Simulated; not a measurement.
# N8C4Pb4Sn, PBE: a self-consistent calculation at fixed positions

Program: an electronic-structure code (development build), plane waves with its own PAW datasets. The cell is a crystal's, with a point defect. It was generated, and needn't be a real material.

## Input

Lengths are in Å, energies in eV and positions fractional. Keys for the starting density, mixing and convergence are left out.

```yaml
crystal:
  lattice:
    - [5.731045, -0.019298, 0.010878]
    - [-0.04077, 11.97984, 0.038074]
    - [0.007575, 0.01255, 3.931538]
  atoms:
    - { symbol: "N", position: [0.427271, 0.143669, 0.468977] }
    - { symbol: "N", position: [0.570996, 0.856938, 0.976515] }
    - { symbol: "N", position: [0.075949, 0.642674, 0.970322] }
    - { symbol: "N", position: [0.926039, 0.354627, 0.478449] }
    - { symbol: C, position: [0.621056, 0.101643, 0.461095] }
    - { symbol: C, position: [0.379501, 0.900324, 0.959962] }
    - { symbol: C, position: [0.882622, 0.604753, 0.955921] }
    - { symbol: C, position: [0.124446, 0.398966, 0.449791] }
    - { symbol: Pb, position: [0.112911, 0.137132, 0.993097] }
    - { symbol: Pb, position: [0.891808, 0.86467, 0.500736] }
    - { symbol: Pb, position: [0.392452, 0.638135, 0.501963] }
    - { symbol: Pb, position: [0.609468, 0.366162, 0.995265] }
    - { symbol: "N", position: [0.824568, 0.059165, 0.448254] }
    - { symbol: "N", position: [0.183023, 0.944105, 0.948243] }
    - { symbol: "N", position: [0.67041, 0.561863, 0.946181] }
    - { symbol: "N", position: [0.323677, 0.437214, 0.457312] }
    - { symbol: Sn, position: [0.403163, 0.934, 0.446338] }
kpoints:
  mp_grid: { grid: [3, 2, 5], shift: [0.5, 0.0, 0.5] }
magnetization:
  spin_polarized: false
scf:
  occupations: { method: fermi_dirac }
  lower_state_search: "off"
hamiltonian:
  pseudopotentials: { kind: paw }
  xc: pbe
basis:
  ecutwfc: 420
```

## Result

- Free energy: -57714.4270 eV per cell, -3394.9663 eV per atom (its zero depends on the PAW datasets)
- Energy extrapolated to zero smearing: -57714.3786 eV per cell
- Valence electrons: 126
- k-points at the start of the run: 16
- Spin: not polarised

Electrons near each atom are the smooth valence density's integral over a sphere (radii in Å: N 1.02, C 1.06, Pb 1.40, Sn 1.40). The spheres may overlap, only waves up to 11 Å⁻¹ are summed, and the values aren't ionic charges.

| Atom | Electrons |
|---|---|
| N 1 | 5.28 |
| N 2 | 5.33 |
| N 3 | 5.30 |
| N 4 | 5.17 |
| C 5 | 5.18 |
| C 6 | 5.69 |
| C 7 | 5.07 |
| C 8 | 5.15 |
| Pb 9 | 11.85 |
| Pb 10 | 12.00 |
| Pb 11 | 11.83 |
| Pb 12 | 11.83 |
| N 13 | 5.21 |
| N 14 | 5.38 |
| N 15 | 5.13 |
| N 16 | 5.29 |
| Sn 17 | 12.90 |

Long-wave Fourier components of the smooth valence density, as its integral over the cell times exp(-iG·r), in electrons:

| h k l | d, Å | Re | Im |
|---|---|---|---|
| 0 1 0 | 11.979 | 12.3 | 5.40 |
| 0 2 0 | 5.990 | 14.5 | 8.79 |
| 1 0 0 | 5.731 | -10.1 | -7.16 |
| 1 -1 0 | 5.184 | 1.38 | -2.16 |
| 1 1 0 | 5.156 | 6.11 | -10.0 |
| 1 -2 0 | 4.155 | 3.73 | 2.39 |
| 1 2 0 | 4.127 | -15.5 | -9.90 |
| 0 3 0 | 3.993 | 4.02 | 9.23 |
| 0 0 1 | 3.932 | -9.72 | -2.26 |
| 0 1 1 | 3.743 | -12.4 | -10.3 |
| 0 1 -1 | 3.728 | -4.74 | -3.81 |
| 0 2 1 | 3.296 | -2.68 | -8.50 |
| 1 -3 0 | 3.287 | -10.9 | 4.78 |
| 0 2 -1 | 3.277 | -7.57 | -4.74 |

This state isn't known to be the ground state.
